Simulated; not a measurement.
# Te, r2SCAN: a self-consistent calculation at fixed positions

Program: an electronic-structure code (development build), plane waves with its own PAW datasets. The system is an isolated atom, molecule or cluster in a periodic box.

## Input

Lengths are in Å, energies in eV and positions fractional. Keys for the starting density, mixing and convergence are left out.

```yaml
crystal:
  lattice:
    - [8.528986, 0.0, 0.0]
    - [0.0, 8.528986, 0.0]
    - [0.0, 0.0, 8.528986]
  atoms:
    - { symbol: Te, position: [0.5, 0.5, 0.5], spin: 2.0 }
kpoints:
  mp_grid: { grid: [1, 1, 1], shift: [0.0, 0.0, 0.0] }
magnetization:
  spin_polarized: true
scf:
  occupations: { method: gaussian, width: 0.1921 }
hamiltonian:
  pseudopotentials: { kind: paw }
  xc: r2scan
basis:
  ecutwfc: 500
```

## Result

- Free energy: -6992.5461 eV per cell, -6992.5461 eV per atom (its zero depends on the PAW datasets)
- Energy extrapolated to zero smearing: -6992.5458 eV per cell
- Valence electrons: 16
- k-points at the start of the run: 1 (the crystal's symmetry wasn't imposed)
- Spin: collinear
- Total spin moment of the cell: about 2.0 μB

Electrons near each atom are the smooth valence density's integral over a sphere (radii in Å: Te 1.40). The spheres may overlap, only waves up to 11 Å⁻¹ are summed, and the values aren't ionic charges. The spin moments are the program's own, from other spheres that don't overlap.

| Atom | Electrons | Spin moment, μB |
|---|---|---|
| Te 1 | 13.82 | 2.00 |

Long-wave Fourier components of the smooth valence density, as its integral over the cell times exp(-iG·r), in electrons:

| h k l | d, Å | Re | Im |
|---|---|---|---|
| 0 0 1 | 8.529 | -14.7 | 0.00 |
| 0 1 0 | 8.529 | -14.7 | 0.00 |
| 1 0 0 | 8.529 | -14.7 | 0.00 |
| 0 1 1 | 6.031 | 13.5 | 0.00 |
| 0 1 -1 | 6.031 | 13.8 | 0.00 |
| 1 0 1 | 6.031 | 13.6 | 0.00 |
| 1 0 -1 | 6.031 | 13.8 | 0.00 |
| 1 1 0 | 6.031 | 13.5 | 0.00 |
| 1 -1 0 | 6.031 | 13.8 | 0.00 |
| 1 1 1 | 4.924 | -12.4 | 0.00 |
| 1 1 -1 | 4.924 | -12.8 | 0.00 |
| 1 -1 1 | 4.924 | -12.8 | 0.00 |
| 1 -1 -1 | 4.924 | -12.8 | 0.00 |
| 0 0 2 | 4.264 | 11.9 | 0.00 |

This state isn't known to be the ground state.
